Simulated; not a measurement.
# PaO2, a composed functional: a self-consistent calculation at fixed positions

Program: an electronic-structure code (development build), plane waves with its own PAW datasets. The cell is strained, with displaced atoms. It was generated, and needn't be a real material.

## Input

Lengths are in Å, energies in eV and positions fractional. Keys for the starting density, mixing and convergence are left out.

```yaml
crystal:
  lattice:
    - [0.013825, 2.761321, 2.738666]
    - [2.767941, -0.019489, 2.77198]
    - [2.737003, 2.763697, 0.011449]
  atoms:
    - { symbol: Pa, position: [0.958193, 0.991909, 0.014038] }
    - { symbol: O, position: [0.259439, 0.203284, 0.270308] }
    - { symbol: O, position: [0.771324, 0.765921, 0.759854] }
kpoints:
  mp_grid: { grid: [3, 3, 3], shift: [0, 0, 0] }
magnetization:
  spin_polarized: false
scf:
  occupations: { method: gaussian, width: 0.0234 }
hamiltonian:
  pseudopotentials: { kind: paw }
  xc:
    exchange: pbe
    correlation: pbe
    exx: { coeff: 0.409, omega: 0.137 }
basis:
  ecutwfc: 420
```

## Result

The hybrid ran on the mesh above. Its free energy and density were then corrected to a 6×6×6 mesh, by adding the change that a PBE run showed between the two meshes.

- Free energy: -14788.8647 eV per cell, -4929.6216 eV per atom (its zero depends on the PAW datasets)
- Valence electrons: 25
- k-points at the start of the run: 14
- Spin: not polarised

Electrons near each atom are the smooth valence density's integral over a sphere (radii in Å: Pa 1.40, O 0.95). The spheres may overlap, only waves up to 11 Å⁻¹ are summed, and the values aren't ionic charges.

| Atom | Electrons |
|---|---|
| Pa 1 | 9.64 |
| O 2 | 5.81 |
| O 3 | 5.83 |

Long-wave Fourier components of the smooth valence density, as the integral over the cell of the density times exp(-iG·r), in electrons:

| h k l | d, Å | Re | Im |
|---|---|---|---|
| 0 1 0 | 3.214 | 7.00 | 0.43 |
| 1 1 1 | 3.184 | 3.06 | 1.36 |
| 0 0 1 | 3.166 | 4.71 | -0.41 |
| 1 0 0 | 3.163 | 5.20 | 1.31 |
| 1 0 1 | 2.772 | -4.53 | 2.35 |
| 1 1 0 | 2.749 | -4.59 | 1.22 |
| 0 1 1 | 2.745 | -4.53 | -0.17 |
| 0 1 -1 | 1.960 | 7.18 | 1.31 |
| 1 2 1 | 1.959 | 6.93 | 0.39 |
| 1 -1 0 | 1.957 | 7.22 | -0.84 |
| 1 1 2 | 1.945 | 7.11 | -0.91 |
| 2 1 1 | 1.944 | 6.89 | -0.43 |
| 1 0 -1 | 1.927 | 7.08 | 0.46 |
| 1 -1 1 | 1.678 | -0.23 | 0.32 |

A later search on this cell and these settings reached a lower state, so the state above isn't the ground state.
